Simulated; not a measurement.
# F8InW2Cs, PBE: a self-consistent calculation at fixed positions

Program: an electronic-structure code (development build), plane waves with its own PAW datasets. The cell is a known structure type with other elements put in, then strained and with its atoms displaced. It was generated, and needn't be a real material.

## Input

Lengths are in Å, energies in eV and positions fractional. Keys for the starting density, mixing and convergence are left out.

```yaml
crystal:
  lattice:
    - [6.288728, -0.031409, -0.020636]
    - [-3.171565, 5.327802, 0.052932]
    - [-0.026848, 0.064019, 7.871969]
  atoms:
    - { symbol: F, position: [0.335528, 0.669089, 0.500609] }
    - { symbol: F, position: [0.67108, 0.336576, 0.505076] }
    - { symbol: In, position: [0.008156, 0.000537, 0.994708] }
    - { symbol: W, position: [0.331222, 0.668333, 0.242836] }
    - { symbol: W, position: [0.6719, 0.33283, 0.766435] }
    - { symbol: F, position: [0.163015, 0.834867, 0.184651] }
    - { symbol: F, position: [0.160448, 0.31826, 0.190457] }
    - { symbol: F, position: [0.674495, 0.83311, 0.189769] }
    - { symbol: F, position: [0.840677, 0.155265, 0.808515] }
    - { symbol: F, position: [0.319933, 0.161027, 0.814647] }
    - { symbol: F, position: [0.84461, 0.682441, 0.812911] }
    - { symbol: Cs, position: [0.999225, 0.001674, 0.500586] }
kpoints:
  mp_grid: { grid: [4, 4, 3], shift: [0.5, 0.0, 0.0] }
magnetization:
  spin_polarized: false
scf:
  occupations: { method: fermi_dirac }
  lower_state_search: "off"
hamiltonian:
  pseudopotentials: { kind: paw }
  xc: pbe
basis:
  ecutwfc: 420
```

## Result

- Free energy: -38499.6312 eV per cell, -3208.3026 eV per atom (its zero depends on the PAW datasets)
- Energy extrapolated to zero smearing: -38499.3743 eV per cell
- Valence electrons: 106
- k-points at the start of the run: 24
- Spin: not polarised

Electrons near each atom are the smooth valence density's integral over a sphere (radii in Å: F 0.96, In 1.40, W 1.40, Cs 1.40). The spheres may overlap, only waves up to 11 Å⁻¹ are summed, and the values aren't ionic charges.

| Atom | Electrons |
|---|---|
| F 1 | 6.67 |
| F 2 | 6.66 |
| In 3 | 11.51 |
| W 4 | 12.95 |
| W 5 | 12.83 |
| F 6 | 6.78 |
| F 7 | 6.76 |
| F 8 | 6.76 |
| F 9 | 6.76 |
| F 10 | 6.76 |
| F 11 | 6.77 |
| Cs 12 | 6.70 |

Long-wave Fourier components of the smooth valence density, as its integral over the cell times exp(-iG·r), in electrons:

| h k l | d, Å | Re | Im |
|---|---|---|---|
| 0 0 1 | 7.871 | 7.92 | 0.59 |
| 1 -1 0 | 5.435 | 6.97 | -0.18 |
| 1 0 0 | 5.388 | 7.96 | -0.52 |
| 0 1 0 | 5.311 | 7.52 | 0.35 |
| 1 -1 -1 | 4.502 | -13.2 | -1.77 |
| 1 0 1 | 4.451 | -13.7 | 0.44 |
| 1 -1 1 | 4.444 | 39.4 | -1.14 |
| 1 0 -1 | 4.441 | 39.8 | -1.40 |
| 0 1 1 | 4.436 | 39.9 | 0.44 |
| 0 1 -1 | 4.370 | -13.1 | -1.01 |
| 0 0 2 | 3.936 | -18.0 | 1.22 |
| 1 -1 -2 | 3.209 | 0.54 | -1.95 |
| 0 1 2 | 3.187 | 16.2 | 0.39 |
| 1 0 2 | 3.182 | 0.01 | 0.03 |

This state isn't known to be the ground state.
